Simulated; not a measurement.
# H3LaNi, a composed functional: a self-consistent calculation at fixed positions

Program: an electronic-structure code (development build), plane waves with its own PAW datasets. The cell is a known structure type with other elements put in, at an estimated volume. It was generated, and needn't be a real material.

## Input

Lengths are in Å, energies in eV and positions fractional. Keys for the starting density, mixing and convergence are left out.

```yaml
crystal:
  lattice:
    - [3.732838, 0.0, 0.0]
    - [0.0, 3.732838, 0.0]
    - [0.0, 0.0, 3.732838]
  atoms:
    - { symbol: H, position: [0.5, 0.0, 0.0] }
    - { symbol: H, position: [0.0, 0.5, 0.0] }
    - { symbol: H, position: [0.0, 0.0, 0.5] }
    - { symbol: La, position: [0.5, 0.5, 0.5] }
    - { symbol: Ni, position: [0.0, 0.0, 0.0] }
kpoints:
  mp_grid: { grid: [5, 5, 5], shift: [0.5, 0.5, 0.5] }
magnetization:
  spin_polarized: false
scf:
  occupations: { method: methfessel_paxton, width: 0.1629 }
  lower_state_search: "off"
hamiltonian:
  pseudopotentials: { kind: paw }
  xc: { exchange: r2scan, correlation: pbesol }
basis:
  ecutwfc: 500
```

## Result

- Free energy: -12175.4904 eV per cell, -2435.0981 eV per atom (its zero depends on the PAW datasets)
- Energy extrapolated to zero smearing: -12175.4879 eV per cell
- Valence electrons: 32
- k-points at the start of the run: 10
- Spin: not polarised

Electrons near each atom are the smooth valence density's integral over a sphere (radii in Å: H 0.66, La 1.40, Ni 1.38). The spheres may overlap, only waves up to 11 Å⁻¹ are summed, and the values aren't ionic charges.

| Atom | Electrons |
|---|---|
| H 1 | 0.67 |
| H 2 | 0.67 |
| H 3 | 0.67 |
| La 4 | 8.26 |
| Ni 5 | 17.81 |

Long-wave Fourier components of the smooth valence density, as its integral over the cell times exp(-iG·r), in electrons:

| h k l | d, Å | Re | Im |
|---|---|---|---|
| 0 0 1 | 3.733 | 10.3 | 0.00 |
| 0 1 0 | 3.733 | 10.3 | 0.00 |
| 1 0 0 | 3.733 | 10.3 | 0.00 |
| 0 1 1 | 2.639 | 15.2 | 0.00 |
| 0 1 -1 | 2.639 | 15.2 | 0.00 |
| 1 0 1 | 2.639 | 15.2 | 0.00 |
| 1 0 -1 | 2.639 | 15.2 | 0.00 |
| 1 1 0 | 2.639 | 15.2 | 0.00 |
| 1 -1 0 | 2.639 | 15.2 | 0.00 |
| 1 1 1 | 2.155 | 7.79 | 0.00 |
| 1 1 -1 | 2.155 | 7.79 | 0.00 |
| 1 -1 1 | 2.155 | 7.79 | 0.00 |
| 1 -1 -1 | 2.155 | 7.79 | 0.00 |
| 0 0 2 | 1.866 | 12.2 | 0.00 |

This state isn't known to be the ground state.
